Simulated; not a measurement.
# Pt4Cr4P4, a composed functional: a self-consistent calculation at fixed positions

Program: an electronic-structure code (development build), plane waves with its own PAW datasets. The cell is a known structure type with other elements put in, then strained and with its atoms displaced. It was generated, and needn't be a real material.

## Input

Lengths are in Å, energies in eV and positions fractional. Keys for the starting density, mixing and convergence are left out.

```yaml
crystal:
  lattice:
    - [6.193325, -0.039307, 0.012303]
    - [-0.02405, 3.751567, -0.005586]
    - [0.014043, -0.010421, 7.100257]
  atoms:
    - { symbol: Pt, position: [0.155937, 0.225787, 0.569196] }
    - { symbol: Pt, position: [0.371911, 0.743286, 0.072584] }
    - { symbol: Pt, position: [0.607255, 0.263948, 0.93408] }
    - { symbol: Pt, position: [0.836813, 0.752677, 0.434772] }
    - { symbol: Cr, position: [0.007435, 0.223938, 0.169503] }
    - { symbol: Cr, position: [0.436669, 0.73628, 0.685578] }
    - { symbol: Cr, position: [0.556163, 0.264049, 0.340366] }
    - { symbol: Cr, position: [0.95112, 0.807188, 0.833225] }
    - { symbol: P, position: [0.756609, 0.21161, 0.632881] }
    - { symbol: P, position: [0.727857, 0.695722, 0.116141] }
    - { symbol: P, position: [0.281003, 0.226763, 0.876938] }
    - { symbol: P, position: [0.210237, 0.708933, 0.390052] }
kpoints:
  mp_grid: { grid: [3, 5, 3], shift: [0.5, 0.5, 0.5] }
magnetization:
  spin_polarized: false
scf:
  occupations: { method: fermi_dirac, width: 0.0183 }
  lower_state_search: "off"
hamiltonian:
  pseudopotentials: { kind: paw }
  xc: { exchange: r2scan, correlation: pbesol }
basis:
  ecutwfc: 500
```

## Result

- Free energy: -66790.3238 eV per cell, -5565.8603 eV per atom (its zero depends on the PAW datasets)
- Energy extrapolated to zero smearing: -66790.3182 eV per cell
- Valence electrons: 148
- k-points at the start of the run: 23
- Spin: not polarised

Electrons near each atom are the smooth valence density's integral over a sphere (radii in Å: Pt 1.40, Cr 1.40, P 1.39). The spheres may overlap, only waves up to 11 Å⁻¹ are summed, and the values aren't ionic charges.

| Atom | Electrons |
|---|---|
| Pt 1 | 17.55 |
| Pt 2 | 17.58 |
| Pt 3 | 17.90 |
| Pt 4 | 17.51 |
| Cr 5 | 13.22 |
| Cr 6 | 13.47 |
| Cr 7 | 13.37 |
| Cr 8 | 13.32 |
| P 9 | 5.31 |
| P 10 | 5.63 |
| P 11 | 5.86 |
| P 12 | 5.36 |

Long-wave Fourier components of the smooth valence density, as its integral over the cell times exp(-iG·r), in electrons:

| h k l | d, Å | Re | Im |
|---|---|---|---|
| 0 0 1 | 7.100 | 0.56 | 1.19 |
| 1 0 0 | 6.193 | -5.34 | 1.71 |
| 1 0 1 | 4.676 | -7.75 | -1.59 |
| 1 0 -1 | 4.658 | -19.3 | 1.44 |
| 0 1 0 | 3.751 | 3.63 | -0.46 |
| 0 0 2 | 3.550 | 10.9 | 0.98 |
| 0 1 -1 | 3.321 | 8.86 | -2.83 |
| 0 1 1 | 3.313 | -9.01 | 4.27 |
| 1 -1 0 | 3.227 | 8.62 | -0.91 |
| 1 1 0 | 3.191 | 8.78 | -0.16 |
| 2 0 0 | 3.096 | 16.9 | 4.68 |
| 1 0 2 | 3.085 | -29.2 | -2.64 |
| 1 0 -2 | 3.075 | 24.4 | 2.40 |
| 1 -1 1 | 2.943 | -16.8 | 4.62 |

This state isn't known to be the ground state.
